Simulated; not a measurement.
# ThPd2Si2, PBEsol: a self-consistent calculation at fixed positions

Program: an electronic-structure code (development build), plane waves with its own PAW datasets. The cell is a known structure type with other elements put in, then strained and with its atoms displaced. It was generated, and needn't be a real material.

## Input

Lengths are in Å, energies in eV and positions fractional. Keys for the starting density, mixing and convergence are left out.

```yaml
crystal:
  lattice:
    - [0.014133, 4.257473, 0.020787]
    - [4.262474, 0.014133, -0.003491]
    - [2.14241, 2.111352, -5.035518]
  atoms:
    - { symbol: Th, position: [0.048674, 0.022225, 0.980941] }
    - { symbol: Pd, position: [0.717474, 0.197794, 0.505876] }
    - { symbol: Pd, position: [0.247699, 0.753159, 0.515871] }
    - { symbol: Si, position: [0.381928, 0.341838, 0.234733] }
    - { symbol: Si, position: [0.608359, 0.607135, 0.760592] }
kpoints:
  mp_grid: { grid: [5, 5, 4], shift: [0.0, 0.5, 0.5] }
magnetization:
  spin_polarized: false
scf:
  occupations: { method: fermi_dirac }
  lower_state_search: "off"
hamiltonian:
  pseudopotentials: { kind: paw }
  xc: pbesol
basis:
  ecutwfc: 420
```

## Result

- Free energy: -28116.8391 eV per cell, -5623.3678 eV per atom (its zero depends on the PAW datasets)
- Energy extrapolated to zero smearing: -28116.7972 eV per cell
- Valence electrons: 56
- k-points at the start of the run: 50
- Spin: not polarised

Electrons near each atom are the smooth valence density's integral over a sphere (radii in Å: Th 1.40, Pd 1.40, Si 1.40). The spheres may overlap, only waves up to 11 Å⁻¹ are summed, and the values aren't ionic charges.

| Atom | Electrons |
|---|---|
| Th 1 | 8.50 |
| Pd 2 | 17.55 |
| Pd 3 | 17.55 |
| Si 4 | 3.61 |
| Si 5 | 3.73 |

Long-wave Fourier components of the smooth valence density, as its integral over the cell times exp(-iG·r), in electrons:

| h k l | d, Å | Re | Im |
|---|---|---|---|
| 0 0 1 | 5.044 | -22.4 | 3.04 |
| 1 0 0 | 3.936 | 0.10 | -2.22 |
| 0 1 1 | 3.929 | -2.73 | -1.17 |
| 0 1 0 | 3.924 | 8.05 | -0.54 |
| 1 0 1 | 3.909 | 6.54 | -1.10 |
| 1 1 1 | 3.022 | -16.2 | -5.12 |
| 1 -1 0 | 3.002 | -17.4 | 0.13 |
| 1 0 -1 | 2.651 | 4.63 | -0.92 |
| 0 1 2 | 2.642 | 8.33 | 0.48 |
| 0 1 -1 | 2.638 | 0.69 | -1.25 |
| 1 0 2 | 2.626 | 0.30 | -0.04 |
| 1 1 0 | 2.599 | 21.4 | 4.01 |
| 1 -1 -1 | 2.589 | 23.0 | -0.29 |
| 1 1 2 | 2.586 | 21.8 | 1.96 |

This state isn't known to be the ground state.
